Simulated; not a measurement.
# Ag2La2Sb4, a composed functional: a self-consistent calculation at fixed positions

Program: an electronic-structure code (development build), plane waves with its own PAW datasets. The cell matches entry 1509437 of the Crystallography Open Database, at 1.042 times its volume per atom.

## Input

Lengths are in Å, energies in eV and positions fractional. Keys for the starting density, mixing and convergence are left out.

```yaml
crystal:
  lattice:
    - [4.41905, 0.0, 0.0]
    - [0.0, 4.41905, 0.0]
    - [0.0, 0.0, 10.935602]
  atoms:
    - { symbol: Ag, position: [0.75, 0.25, 0.0] }
    - { symbol: Ag, position: [0.25, 0.75, 0.0] }
    - { symbol: La, position: [0.25, 0.25, 0.7651] }
    - { symbol: La, position: [0.75, 0.75, 0.2349] }
    - { symbol: Sb, position: [0.25, 0.25, 0.322] }
    - { symbol: Sb, position: [0.75, 0.75, 0.678] }
    - { symbol: Sb, position: [0.75, 0.25, 0.5] }
    - { symbol: Sb, position: [0.25, 0.75, 0.5] }
kpoints:
  mp_grid: { grid: [4, 4, 2], shift: [0.0, 0.0, 0.0] }
magnetization:
  spin_polarized: false
scf:
  occupations: { method: gaussian, width: 0.0502 }
  lower_state_search: "off"
hamiltonian:
  pseudopotentials: { kind: paw }
  xc: { exchange: rpw86, correlation: lda }
basis:
  ecutwfc: 420
```

## Result

- Free energy: -54493.8078 eV per cell, -6811.7260 eV per atom (its zero depends on the PAW datasets)
- Energy extrapolated to zero smearing: -54493.8035 eV per cell
- Valence electrons: 120
- k-points at the start of the run: 12
- Spin: not polarised

Electrons near each atom are the smooth valence density's integral over a sphere (radii in Å: Ag 1.40, La 1.40, Sb 1.40). The spheres may overlap, only waves up to 11 Å⁻¹ are summed, and the values aren't ionic charges.

| Atom | Electrons |
|---|---|
| Ag 1 | 18.02 |
| Ag 2 | 18.02 |
| La 3 | 8.25 |
| La 4 | 8.25 |
| Sb 5 | 13.37 |
| Sb 6 | 13.37 |
| Sb 7 | 13.28 |
| Sb 8 | 13.28 |

Long-wave Fourier components of the smooth valence density, as its integral over the cell times exp(-iG·r), in electrons:

| h k l | d, Å | Re | Im |
|---|---|---|---|
| 0 0 1 | 10.936 | -2.36 | 0.00 |
| 0 0 2 | 5.468 | 27.5 | 0.00 |
| 0 1 1 | 4.097 | -7.87 | 0.00 |
| 0 1 -1 | 4.097 | 7.87 | 0.00 |
| 1 0 1 | 4.097 | -7.87 | 0.00 |
| 1 0 -1 | 4.097 | 7.87 | 0.00 |
| 0 0 3 | 3.645 | 25.5 | 0.00 |
| 0 1 2 | 3.437 | 17.3 | 0.00 |
| 0 1 -2 | 3.437 | -17.3 | 0.00 |
| 1 0 2 | 3.437 | 17.3 | 0.00 |
| 1 0 -2 | 3.437 | -17.3 | 0.00 |
| 1 1 0 | 3.125 | 17.5 | 0.00 |
| 1 -1 0 | 3.125 | -17.5 | 0.00 |
| 1 1 1 | 3.005 | 14.5 | 0.00 |

This state isn't known to be the ground state.
